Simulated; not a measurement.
# Mg2Pd4Tb4, PBE: a self-consistent calculation at fixed positions

Program: an electronic-structure code (development build), plane waves with its own PAW datasets. The cell is a slab in vacuum. It was generated, and needn't be a real material.

## Input

Lengths are in Å, energies in eV and positions fractional. Keys for the starting density, mixing and convergence are left out.

```yaml
crystal:
  lattice:
    - [3.826915, 0.0, 0.0]
    - [-0.011035, 7.628489, 0.0]
    - [0.0, 0.0, 20.384373]
  atoms:
    - { symbol: Mg, position: [0.001228, 0.998873, 0.0255] }
    - { symbol: Mg, position: [0.988125, 0.500749, 0.213455] }
    - { symbol: Pd, position: [0.016664, 0.35525, 0.34676] }
    - { symbol: Pd, position: [0.018187, 0.141817, 0.166445] }
    - { symbol: Pd, position: [0.993204, 0.633006, 0.072479] }
    - { symbol: Pd, position: [0.020953, 0.852452, 0.26498] }
    - { symbol: Tb, position: [0.520799, 0.164806, 0.272702] }
    - { symbol: Tb, position: [0.495573, 0.329091, 0.084962] }
    - { symbol: Tb, position: [0.528329, 0.798594, 0.150954] }
    - { symbol: Tb, position: [0.491596, 0.674713, 0.343675] }
kpoints:
  mp_grid: { grid: [5, 3, 1], shift: [0.0, 0.5, 0.0] }
magnetization:
  spin_polarized: false
scf:
  occupations: { method: fermi_dirac }
  lower_state_search: "off"
hamiltonian:
  pseudopotentials: { kind: paw }
  xc: pbe
basis:
  ecutwfc: 420
```

## Result

- Free energy: -71497.0743 eV per cell, -7149.7074 eV per atom (its zero depends on the PAW datasets)
- Energy extrapolated to zero smearing: -71495.3035 eV per cell
- Valence electrons: 168
- k-points at the start of the run: 8
- Spin: not polarised

Electrons near each atom are the smooth valence density's integral over a sphere (radii in Å: Mg 1.40, Pd 1.40, Tb 1.40). The spheres may overlap, only waves up to 11 Å⁻¹ are summed, and the values aren't ionic charges.

| Atom | Electrons |
|---|---|
| Mg 1 | 8.77 |
| Mg 2 | 8.95 |
| Pd 3 | 17.21 |
| Pd 4 | 17.31 |
| Pd 5 | 17.27 |
| Pd 6 | 17.32 |
| Tb 7 | 16.91 |
| Tb 8 | 16.85 |
| Tb 9 | 16.90 |
| Tb 10 | 16.85 |

Long-wave Fourier components of the smooth valence density, as its integral over the cell times exp(-iG·r), in electrons:

| h k l | d, Å | Re | Im |
|---|---|---|---|
| 0 0 1 | 20.384 | 39.1 | -126 |
| 0 0 2 | 10.192 | -41.9 | -27.7 |
| 0 1 0 | 7.628 | -3.13 | 1.39 |
| 0 1 1 | 7.145 | 6.53 | 1.03 |
| 0 1 -1 | 7.145 | 5.74 | 1.72 |
| 0 0 3 | 6.795 | 16.5 | -11.2 |
| 0 1 2 | 6.107 | -10.8 | -7.74 |
| 0 1 -2 | 6.107 | -12.7 | 10.2 |
| 0 0 4 | 5.096 | -15.5 | -38.8 |
| 0 1 3 | 5.074 | -11.6 | 25.6 |
| 0 1 -3 | 5.074 | -14.8 | -24.8 |
| 0 1 4 | 4.237 | 25.6 | 16.4 |
| 0 1 -4 | 4.237 | 24.8 | -18.6 |
| 0 0 5 | 4.077 | -21.7 | 4.91 |

This state isn't known to be the ground state.
